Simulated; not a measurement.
# C2H6, a composed functional: a self-consistent calculation at fixed positions

Program: an electronic-structure code (development build), plane waves with its own PAW datasets. The system is an isolated atom, molecule or cluster in a periodic box.

## Input

Lengths are in Å, energies in eV and positions fractional. Keys for the starting density, mixing and convergence are left out.

```yaml
crystal:
  lattice:
    - [11.488256, 0.0, 0.0]
    - [0.0, 11.73938, 0.0]
    - [0.0, 0.0, 11.842294]
  atoms:
    - { symbol: C, position: [0.528299212, 0.529328388, 0.463710315] }
    - { symbol: C, position: [0.469572152, 0.471898582, 0.561821751] }
    - { symbol: H, position: [0.607245206, 0.489383162, 0.430029473] }
    - { symbol: H, position: [0.466635342, 0.535652318, 0.381012953] }
    - { symbol: H, position: [0.547599134, 0.615646851, 0.491373203] }
    - { symbol: H, position: [0.47555277, 0.384353149, 0.523491555] }
    - { symbol: H, position: [0.525754302, 0.492569929, 0.618987047] }
    - { symbol: H, position: [0.392754794, 0.508453998, 0.568671901] }
kpoints:
  mp_grid: { grid: [1, 1, 1], shift: [0.0, 0.0, 0.0] }
magnetization:
  spin_polarized: false
scf:
  occupations: { method: methfessel_paxton, width: 0.0218 }
  lower_state_search: "off"
hamiltonian:
  pseudopotentials: { kind: paw }
  xc: { exchange: r2scan, correlation: pbe }
basis:
  ecutwfc: 500
```

## Result

- Free energy: -600.1891 eV per cell, -75.0236 eV per atom (its zero depends on the PAW datasets)
- Energy extrapolated to zero smearing: -600.1891 eV per cell
- Valence electrons: 14
- k-points at the start of the run: 1
- Spin: not polarised

Electrons near each atom are the smooth valence density's integral over a sphere (radii in Å: C 1.06, H 0.66). The spheres may overlap, only waves up to 11 Å⁻¹ are summed, and the values aren't ionic charges.

| Atom | Electrons |
|---|---|
| C 1 | 4.57 |
| C 2 | 4.91 |
| H 3 | 0.88 |
| H 4 | 0.77 |
| H 5 | 0.90 |
| H 6 | 0.84 |
| H 7 | 1.06 |
| H 8 | 1.03 |

Long-wave Fourier components of the smooth valence density, as its integral over the cell times exp(-iG·r), in electrons:

| h k l | d, Å | Re | Im |
|---|---|---|---|
| 0 0 1 | 11.842 | -12.5 | 0.67 |
| 0 1 0 | 11.739 | -12.9 | 0.18 |
| 1 0 0 | 11.488 | -12.9 | 0.03 |
| 0 1 1 | 8.337 | 12.2 | -0.81 |
| 0 1 -1 | 8.337 | 10.8 | 0.46 |
| 1 0 1 | 8.246 | 12.2 | -0.72 |
| 1 0 -1 | 8.246 | 10.8 | 0.56 |
| 1 1 0 | 8.211 | 11.5 | -0.16 |
| 1 -1 0 | 8.211 | 12.3 | 0.15 |
| 1 1 1 | 6.748 | -11.5 | 0.76 |
| 1 1 -1 | 6.748 | -8.78 | -0.35 |
| 1 -1 1 | 6.748 | -11.0 | 0.56 |
| 1 -1 -1 | 6.748 | -11.0 | -0.76 |
| 0 0 2 | 5.921 | 8.66 | -1.06 |

This state isn't known to be the ground state.
